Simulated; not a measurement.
# Se2Be3, PBEsol: a self-consistent calculation at fixed positions

Program: an electronic-structure code (development build), plane waves with its own PAW datasets. The cell is a crystal's, with a point defect. It was generated, and needn't be a real material.

## Input

Lengths are in Å, energies in eV and positions fractional. Keys for the starting density, mixing and convergence are left out.

```yaml
crystal:
  lattice:
    - [4.051319, -0.086666, 0.033696]
    - [-0.13262, 4.101969, -0.033071]
    - [-0.011274, -0.078761, 4.090551]
  atoms:
    - { symbol: Se, position: [0.236693, 0.247007, 0.246498] }
    - { symbol: Be, position: [0.747056, 0.743344, 0.766371] }
    - { symbol: Se, position: [0.496028, 0.242694, 0.755465] }
    - { symbol: Be, position: [0.73101, 0.495457, 0.248707] }
    - { symbol: Be, position: [0.259617, 0.751515, 0.496678] }
kpoints:
  mp_grid: { grid: [5, 5, 5], shift: [0.5, 0.5, 0.5] }
magnetization:
  spin_polarized: false
scf:
  occupations: { method: cold, width: 0.057 }
  lower_state_search: "off"
hamiltonian:
  pseudopotentials: { kind: paw }
  xc: pbesol
basis:
  ecutwfc: 420
```

## Result

- Free energy: -11115.6259 eV per cell, -2223.1252 eV per atom (its zero depends on the PAW datasets)
- Energy extrapolated to zero smearing: -11115.6260 eV per cell
- Valence electrons: 38
- k-points at the start of the run: 63
- Spin: not polarised

Electrons near each atom are the smooth valence density's integral over a sphere (radii in Å: Se 1.40, Be 1.31). The spheres may overlap, only waves up to 11 Å⁻¹ are summed, and the values aren't ionic charges.

| Atom | Electrons |
|---|---|
| Se 1 | 15.52 |
| Be 2 | 1.99 |
| Se 3 | 15.49 |
| Be 4 | 2.14 |
| Be 5 | 2.01 |

Long-wave Fourier components of the smooth valence density, as its integral over the cell times exp(-iG·r), in electrons:

| h k l | d, Å | Re | Im |
|---|---|---|---|
| 0 1 0 | 4.097 | -0.27 | -23.3 |
| 0 0 1 | 4.090 | -0.18 | -0.02 |
| 1 0 0 | 4.046 | -11.7 | -11.8 |
| 1 -1 0 | 2.959 | 10.7 | -10.6 |
| 0 1 -1 | 2.934 | 0.54 | -1.81 |
| 1 0 1 | 2.883 | -10.5 | -11.1 |
| 1 0 -1 | 2.870 | 9.89 | 11.5 |
| 0 1 1 | 2.856 | -0.51 | -0.36 |
| 1 1 0 | 2.805 | -11.0 | 8.75 |
| 1 -1 1 | 2.424 | 10.1 | -9.66 |
| 1 -1 -1 | 2.372 | -9.16 | 8.87 |
| 1 1 -1 | 2.330 | 9.64 | -7.83 |
| 1 1 1 | 2.297 | -10.2 | 8.27 |
| 0 2 0 | 2.048 | -16.0 | -1.05 |

This state isn't known to be the ground state.
